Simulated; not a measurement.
# Dy4Ge8Ni4, PBE: a self-consistent calculation at fixed positions

Program: an electronic-structure code (development build), plane waves with its own PAW datasets. The cell is strained, with displaced atoms. It was generated, and needn't be a real material.

## Input

Lengths are in Å, energies in eV and positions fractional. Keys for the starting density, mixing and convergence are left out.

```yaml
crystal:
  lattice:
    - [0.005525, 8.896119, -0.018625]
    - [4.194105, 0.002604, -0.0009]
    - [2.101511, 4.465902, -7.882676]
  atoms:
    - { symbol: Dy, position: [0.708054, 0.219738, 0.581565] }
    - { symbol: Dy, position: [0.290307, 0.808045, 0.39824] }
    - { symbol: Dy, position: [0.271997, 0.976597, 0.00151] }
    - { symbol: Dy, position: [0.719632, 0.992086, 0.005945] }
    - { symbol: Ge, position: [0.905125, 0.399582, 0.174107] }
    - { symbol: Ge, position: [0.083549, 0.560434, 0.843229] }
    - { symbol: Ge, position: [0.566609, 0.586652, 0.832733] }
    - { symbol: Ge, position: [0.430311, 0.450772, 0.149973] }
    - { symbol: Ge, position: [0.343545, 0.191947, 0.623793] }
    - { symbol: Ge, position: [0.033578, 0.175725, 0.613602] }
    - { symbol: Ge, position: [0.647528, 0.809046, 0.368986] }
    - { symbol: Ge, position: [0.968103, 0.811314, 0.388148] }
    - { symbol: Ni, position: [0.566477, 0.349603, 0.322913] }
    - { symbol: Ni, position: [0.123377, 0.374044, 0.291238] }
    - { symbol: Ni, position: [0.42967, 0.626977, 0.697929] }
    - { symbol: Ni, position: [0.893684, 0.640976, 0.686236] }
kpoints:
  mp_grid: { grid: [3, 5, 3], shift: [0.0, 0.0, 0.0] }
magnetization:
  spin_polarized: false
scf:
  occupations: { method: fermi_dirac }
  lower_state_search: "off"
hamiltonian:
  pseudopotentials: { kind: paw }
  xc: pbe
basis:
  ecutwfc: 420
```

## Result

- Free energy: -100135.3518 eV per cell, -6258.4595 eV per atom (its zero depends on the PAW datasets)
- Energy extrapolated to zero smearing: -100133.7641 eV per cell
- Valence electrons: 264
- k-points at the start of the run: 23
- Spin: not polarised

Electrons near each atom are the smooth valence density's integral over a sphere (radii in Å: Dy 1.40, Ge 1.40, Ni 1.38). The spheres may overlap, only waves up to 11 Å⁻¹ are summed, and the values aren't ionic charges.

| Atom | Electrons |
|---|---|
| Dy 1 | 17.99 |
| Dy 2 | 17.99 |
| Dy 3 | 17.87 |
| Dy 4 | 17.81 |
| Ge 5 | 12.80 |
| Ge 6 | 12.78 |
| Ge 7 | 13.37 |
| Ge 8 | 13.26 |
| Ge 9 | 13.06 |
| Ge 10 | 13.06 |
| Ge 11 | 13.13 |
| Ge 12 | 13.10 |
| Ni 13 | 17.97 |
| Ni 14 | 17.85 |
| Ni 15 | 18.01 |
| Ni 16 | 17.85 |

Long-wave Fourier components of the smooth valence density, as its integral over the cell times exp(-iG·r), in electrons:

| h k l | d, Å | Re | Im |
|---|---|---|---|
| 0 0 1 | 7.873 | -29.0 | -3.00 |
| 1 0 1 | 7.759 | -10.7 | -3.04 |
| 1 0 0 | 7.731 | -12.1 | -1.98 |
| 1 0 2 | 4.529 | 6.70 | 0.09 |
| 1 0 -1 | 4.512 | 0.03 | -3.22 |
| 2 0 1 | 4.448 | -33.5 | 5.27 |
| 0 1 1 | 4.053 | -12.4 | 1.82 |
| 0 1 0 | 4.052 | -24.2 | 2.09 |
| 0 0 2 | 3.936 | -20.4 | -0.34 |
| 2 0 2 | 3.880 | 2.73 | -0.21 |
| 2 0 0 | 3.866 | 6.70 | -1.35 |
| 1 1 1 | 3.795 | -3.36 | -2.57 |
| 1 -1 0 | 3.792 | -2.72 | 1.74 |
| 1 1 2 | 3.422 | 1.72 | 2.43 |

This state isn't known to be the ground state.
